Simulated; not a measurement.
# Na4Ge2SrBa, a composed functional: a self-consistent calculation at fixed positions

Program: an electronic-structure code (development build), plane waves with its own PAW datasets. The cell is a crystal's, with a point defect. It was generated, and needn't be a real material.

## Input

Lengths are in Å, energies in eV and positions fractional. Keys for the starting density, mixing and convergence are left out.

```yaml
crystal:
  lattice:
    - [4.959808, -0.039315, 0.0146]
    - [-0.055986, 7.067271, 0.013512]
    - [0.019252, 0.012511, 6.539844]
  atoms:
    - { symbol: Na, position: [0.041274, 0.263629, 0.603193] }
    - { symbol: Na, position: [0.954862, 0.741177, 0.601559] }
    - { symbol: Na, position: [0.507482, 0.273897, 0.406082] }
    - { symbol: Na, position: [0.508372, 0.741003, 0.415757] }
    - { symbol: Ge, position: [0.007518, 0.524734, 0.326014] }
    - { symbol: Ge, position: [0.530138, 0.974649, 0.680106] }
    - { symbol: Sr, position: [0.998507, 0.975556, 0.071239] }
    - { symbol: Ba, position: [0.507964, 0.479336, 0.877483] }
kpoints:
  mp_grid: { grid: [2, 2, 2], shift: [0, 0, 0] }
magnetization:
  spin_polarized: false
scf:
  occupations: { method: fermi_dirac }
hamiltonian:
  pseudopotentials: { kind: paw }
  xc: { exchange: pbesol, correlation: pbesol, exx: { coeff: 0.37 } }
basis:
  ecutwfc: 420
```

## Result

The hybrid ran on the mesh above. Its free energy and density were then corrected to a 4×3×3 mesh, by adding the change that a PBEsol run showed between the two meshes.

- Free energy: -23889.1393 eV per cell, -2986.1424 eV per atom (its zero depends on the PAW datasets)
- Valence electrons: 84
- k-points at the start of the run: 8
- Spin: not polarised

Electrons near each atom are the smooth valence density's integral over a sphere (radii in Å: Na 1.40, Ge 1.40, Sr 1.40, Ba 1.40). The spheres may overlap, only waves up to 11 Å⁻¹ are summed, and the values aren't ionic charges.

| Atom | Electrons |
|---|---|
| Na 1 | 8.45 |
| Na 2 | 8.57 |
| Na 3 | 8.41 |
| Na 4 | 8.55 |
| Ge 5 | 12.85 |
| Ge 6 | 12.85 |
| Sr 7 | 7.92 |
| Ba 8 | 7.33 |

Long-wave Fourier components of the smooth valence density, as its integral over the cell times exp(-iG·r), in electrons:

| h k l | d, Å | Re | Im |
|---|---|---|---|
| 0 1 0 | 7.067 | -2.50 | 4.47 |
| 0 0 1 | 6.540 | -26.0 | 3.17 |
| 1 0 0 | 4.959 | 0.34 | 3.07 |
| 0 1 1 | 4.809 | 5.03 | 13.0 |
| 0 1 -1 | 4.790 | 3.78 | -16.4 |
| 1 -1 0 | 4.090 | -6.27 | 0.94 |
| 1 1 0 | 4.029 | -14.7 | 3.88 |
| 1 0 1 | 3.963 | 0.12 | -11.1 |
| 1 0 -1 | 3.940 | 4.66 | 8.70 |
| 0 2 0 | 3.533 | 1.81 | 4.54 |
| 1 -1 1 | 3.472 | 8.81 | -0.60 |
| 1 -1 -1 | 3.464 | 17.8 | -4.33 |
| 1 1 1 | 3.441 | 21.6 | -3.07 |
| 1 1 -1 | 3.420 | 17.4 | 3.47 |

This state isn't known to be the ground state.
